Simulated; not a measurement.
# BeTe, ωPBEh with spin-orbit coupling: a self-consistent calculation at fixed positions

Program: an electronic-structure code (development build), plane waves with its own PAW datasets. The cell is a known structure type with other elements put in, then strained and with its atoms displaced. It was generated, and needn't be a real material.

## Input

Lengths are in Å, energies in eV and positions fractional. Keys for the starting density, mixing and convergence are left out.

```yaml
crystal:
  lattice:
    - [0.042181, 2.692361, 2.6048]
    - [2.823999, -0.046431, 2.693411]
    - [2.856838, 2.813812, -0.07927]
  atoms:
    - { symbol: Be, position: [0.097628, 0.039331, 0.931086] }
    - { symbol: Te, position: [0.186744, 0.279796, 0.144254] }
kpoints:
  mp_grid: { grid: [4, 3, 3], shift: [0, 0, 0] }
magnetization:
  noncollinear: true
  spin_orbit: true
scf:
  occupations: { method: methfessel_paxton, width: 0.0214 }
hamiltonian:
  pseudopotentials: { kind: paw_fr }
  xc: wpbeh
basis:
  ecutwfc: 420
```

## Result

The hybrid ran on the mesh above. Its free energy and density were then corrected to a 6×6×6 mesh, by adding the change that a PBE run showed between the two meshes.

- Free energy: -7069.2216 eV per cell, -3534.6108 eV per atom (its zero depends on the PAW datasets)
- Valence electrons: 18
- k-points at the start of the run: 19
- Spin: spinor wavefunctions, with every site's spin moment under 0.01 μB

Electrons near each atom are the smooth valence density's integral over a sphere (radii in Å: Be 1.31, Te 1.40). The spheres may overlap, only waves up to 11 Å⁻¹ are summed, and the values aren't ionic charges.

| Atom | Electrons |
|---|---|
| Be 1 | 2.84 |
| Te 2 | 14.55 |

Long-wave Fourier components of the smooth valence density, as its integral over the cell times exp(-iG·r), in electrons:

| h k l | d, Å | Re | Im |
|---|---|---|---|
| 0 0 1 | 3.277 | 6.91 | -7.75 |
| 0 1 0 | 3.228 | -1.23 | -10.1 |
| 1 1 1 | 3.150 | -7.06 | 5.98 |
| 1 0 0 | 3.088 | 4.22 | -9.26 |
| 0 1 1 | 2.818 | -7.46 | -4.11 |
| 1 0 1 | 2.772 | -3.84 | -7.78 |
| 1 1 0 | 2.685 | -8.08 | -2.10 |
| 1 1 2 | 2.003 | 0.14 | 5.77 |
| 0 1 -1 | 1.991 | 3.99 | -4.52 |
| 1 -1 0 | 1.950 | 4.90 | 3.18 |
| 1 2 1 | 1.949 | 4.22 | 3.58 |
| 1 0 -1 | 1.940 | 5.61 | -1.59 |
| 2 1 1 | 1.872 | 1.52 | 5.12 |
| 1 0 2 | 1.710 | -4.67 | -0.92 |

This state isn't known to be the ground state.
